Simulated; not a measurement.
# Bi3C10Si2, r2SCAN: a self-consistent calculation at fixed positions

Program: an electronic-structure code (development build), plane waves with its own PAW datasets. The cell is a crystal's, with a point defect. It was generated, and needn't be a real material.

## Input

Lengths are in Å, energies in eV and positions fractional. Keys for the starting density, mixing and convergence are left out.

```yaml
crystal:
  lattice:
    - [0.024021, 5.338628, 0.048988]
    - [7.625893, -2.635058, -0.0532]
    - [0.0197, -0.047945, -5.308988]
  atoms:
    - { symbol: Bi, position: [0.369517, 0.325773, 0.736001] }
    - { symbol: Bi, position: [0.612785, 0.69518, 0.225315] }
    - { symbol: Bi, position: [0.012128, 0.647444, 0.752057] }
    - { symbol: C, position: [0.572842, 0.987113, 0.422607] }
    - { symbol: C, position: [0.421825, 0.011262, 0.944523] }
    - { symbol: C, position: [0.278839, 0.191108, 0.34339] }
    - { symbol: C, position: [0.715541, 0.799845, 0.866209] }
    - { symbol: C, position: [0.08775, 0.812214, 0.365176] }
    - { symbol: C, position: [0.964176, 0.200758, 0.77942] }
    - { symbol: Si, position: [0.661705, 0.985003, 0.827059] }
    - { symbol: Si, position: [0.303843, 0.991991, 0.33484] }
    - { symbol: C, position: [0.725134, 0.504837, 0.521463] }
    - { symbol: C, position: [0.283937, 0.500808, 0.960398] }
    - { symbol: C, position: [0.181831, 0.505678, 0.518488] }
    - { symbol: C, position: [0.802898, 0.505396, 0.04429] }
kpoints:
  mp_grid: { grid: [4, 3, 4], shift: [0.0, 0.0, 0.5] }
magnetization:
  spin_polarized: false
scf:
  occupations: { method: gaussian, width: 0.1351 }
  lower_state_search: "off"
hamiltonian:
  pseudopotentials: { kind: paw }
  xc: r2scan
total_charge: 1
basis:
  ecutwfc: 500
```

## Result

- Free energy: -40983.8612 eV per cell, -2732.2574 eV per atom (its zero depends on the PAW datasets)
- Energy extrapolated to zero smearing: -40983.8225 eV per cell
- Valence electrons: 92
- k-points at the start of the run: 24
- Spin: not polarised

Electrons near each atom are the smooth valence density's integral over a sphere (radii in Å: Bi 1.40, C 1.06, Si 1.40). The spheres may overlap, only waves up to 11 Å⁻¹ are summed, and the values aren't ionic charges.

| Atom | Electrons |
|---|---|
| Bi 1 | 13.18 |
| Bi 2 | 12.94 |
| Bi 3 | 13.39 |
| C 4 | 3.78 |
| C 5 | 3.83 |
| C 6 | 3.55 |
| C 7 | 3.94 |
| C 8 | 3.81 |
| C 9 | 3.40 |
| Si 10 | 5.30 |
| Si 11 | 6.07 |
| C 12 | 3.56 |
| C 13 | 3.49 |
| C 14 | 3.36 |
| C 15 | 3.40 |

Long-wave Fourier components of the smooth valence density, as its integral over the cell times exp(-iG·r), in electrons:

| h k l | d, Å | Re | Im |
|---|---|---|---|
| 0 1 0 | 7.638 | -14.3 | 12.1 |
| 0 0 1 | 5.308 | -0.41 | 12.5 |
| 1 0 0 | 5.053 | -7.21 | -2.93 |
| 1 -1 0 | 5.025 | 9.93 | -6.52 |
| 0 1 1 | 4.374 | 10.6 | -5.72 |
| 0 1 -1 | 4.343 | -11.7 | 11.9 |
| 0 2 0 | 3.819 | -4.27 | -7.25 |
| 1 1 0 | 3.701 | -21.3 | 6.52 |
| 1 0 -1 | 3.687 | -9.63 | -5.79 |
| 1 -1 -1 | 3.686 | -3.15 | 8.38 |
| 1 -2 0 | 3.668 | -8.16 | 9.45 |
| 1 0 1 | 3.633 | 5.02 | 15.1 |
| 1 -1 1 | 3.614 | 5.86 | -0.22 |
| 0 2 1 | 3.111 | -3.59 | -2.61 |

This state isn't known to be the ground state.
